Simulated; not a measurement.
# H2BaGa2, r2SCAN: a self-consistent calculation at fixed positions

Program: an electronic-structure code (development build), plane waves with its own PAW datasets. The cell is a slab in vacuum. It was generated, and needn't be a real material.

## Input

Lengths are in Å, energies in eV and positions fractional. Keys for the starting density, mixing and convergence are left out.

```yaml
crystal:
  lattice:
    - [4.363731, 0.0, 0.0]
    - [-2.04257, 6.075091, 0.0]
    - [0.0, 0.0, 19.34830123]
  atoms:
    - { symbol: H, position: [0.478965, 0.892783, 0.51178708] }
    - { symbol: H, position: [0.795589, 0.624479, 0.53342387] }
    - { symbol: Ba, position: [0.999293, 0.986127, 0.43931505] }
    - { symbol: Ga, position: [0.626268, 0.13397, 0.56068495] }
    - { symbol: Ga, position: [0.774548, 0.407912, 0.4617715] }
kpoints:
  mp_grid: { grid: [4, 3, 1], shift: [0.5, 0.5, 0.0] }
magnetization:
  spin_polarized: false
scf:
  occupations: { method: fermi_dirac }
  lower_state_search: "off"
hamiltonian:
  pseudopotentials: { kind: paw }
  xc: r2scan
efield:
  axis: 3
  dipole_correction: true
basis:
  ecutwfc: 500
```

## Result

- Free energy: -13575.0262 eV per cell, -2715.0052 eV per atom (its zero depends on the PAW datasets)
- Energy extrapolated to zero smearing: -13575.0060 eV per cell
- Valence electrons: 38
- k-points at the start of the run: 6
- Spin: not polarised

Electrons near each atom are the smooth valence density's integral over a sphere (radii in Å: H 0.66, Ba 1.40, Ga 1.40). The spheres may overlap, only waves up to 11 Å⁻¹ are summed, and the values aren't ionic charges.

| Atom | Electrons |
|---|---|
| H 1 | 0.66 |
| H 2 | 0.57 |
| Ba 3 | 7.36 |
| Ga 4 | 11.84 |
| Ga 5 | 11.85 |

Long-wave Fourier components of the smooth valence density, as its integral over the cell times exp(-iG·r), in electrons:

| h k l | d, Å | Re | Im |
|---|---|---|---|
| 0 0 1 | 19.348 | -35.4 | -1.51 |
| 0 0 2 | 9.674 | 28.3 | 2.60 |
| 0 0 3 | 6.449 | -18.7 | -3.18 |
| 0 1 0 | 6.075 | 4.93 | -13.2 |
| 0 1 1 | 5.796 | -2.42 | 15.0 |
| 0 1 -1 | 5.796 | -5.80 | 9.74 |
| 0 1 2 | 5.145 | -1.00 | -14.9 |
| 0 1 -2 | 5.145 | 4.79 | -4.93 |
| 0 0 4 | 4.837 | 8.69 | 3.45 |
| 0 1 3 | 4.422 | 4.34 | 13.4 |
| 0 1 -3 | 4.422 | -2.23 | -0.54 |
| 1 0 0 | 4.136 | -1.01 | 18.6 |
| 1 -1 0 | 4.076 | -12.6 | -8.96 |
| 1 0 1 | 4.045 | 0.57 | -22.6 |

This state isn't known to be the ground state.
